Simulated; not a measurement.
# FRbP2, r2SCAN: a self-consistent calculation at fixed positions

Program: an electronic-structure code (development build), plane waves with its own PAW datasets. The cell is a known structure type with other elements put in, at an estimated volume. It was generated, and needn't be a real material.

## Input

Lengths are in Å, energies in eV and positions fractional. Keys for the starting density, mixing and convergence are left out.

```yaml
crystal:
  lattice:
    - [3.962596, 0.0, 0.0]
    - [-1.981298, 3.431712, 0.0]
    - [-1.981298, 1.143904, 7.194082]
  atoms:
    - { symbol: F, position: [0.0, 0.0, 0.0] }
    - { symbol: Rb, position: [0.5, 0.5, 0.5] }
    - { symbol: P, position: [0.26396, 0.73604, 0.79188] }
    - { symbol: P, position: [0.73604, 0.26396, 0.20812] }
kpoints:
  mp_grid: { grid: [5, 5, 3], shift: [0.5, 0.5, 0.0] }
magnetization:
  spin_polarized: false
scf:
  occupations: { method: fermi_dirac }
  lower_state_search: "off"
hamiltonian:
  pseudopotentials: { kind: paw }
  xc: r2scan
basis:
  ecutwfc: 500
```

## Result

- Free energy: -5598.7441 eV per cell, -1399.6860 eV per atom (its zero depends on the PAW datasets)
- Energy extrapolated to zero smearing: -5598.6087 eV per cell
- Valence electrons: 26
- k-points at the start of the run: 24
- Spin: not polarised

Electrons near each atom are the smooth valence density's integral over a sphere (radii in Å: F 0.96, Rb 1.40, P 1.39). The spheres may overlap, only waves up to 11 Å⁻¹ are summed, and the values aren't ionic charges.

| Atom | Electrons |
|---|---|
| F 1 | 6.54 |
| Rb 2 | 7.56 |
| P 3 | 3.78 |
| P 4 | 3.78 |

Long-wave Fourier components of the smooth valence density, as its integral over the cell times exp(-iG·r), in electrons:

| h k l | d, Å | Re | Im |
|---|---|---|---|
| 0 0 1 | 7.194 | 1.39 | 0.00 |
| 0 0 2 | 3.597 | 6.95 | 0.00 |
| 1 0 0 | 3.389 | 0.66 | 0.00 |
| 1 -1 -1 | 3.389 | 0.66 | 0.00 |
| 0 1 0 | 3.389 | 0.66 | 0.00 |
| 1 0 -1 | 3.270 | 6.45 | 0.00 |
| 1 -1 0 | 3.270 | 6.45 | 0.00 |
| 0 1 1 | 3.270 | 6.45 | 0.00 |
| 1 0 1 | 2.896 | 12.2 | 0.00 |
| 0 1 -1 | 2.896 | 12.2 | 0.00 |
| 1 -1 -2 | 2.896 | 12.2 | 0.00 |
| 1 0 -2 | 2.686 | 0.66 | 0.00 |
| 0 1 2 | 2.686 | 0.66 | 0.00 |
| 1 -1 1 | 2.686 | 0.66 | 0.00 |

This state isn't known to be the ground state.
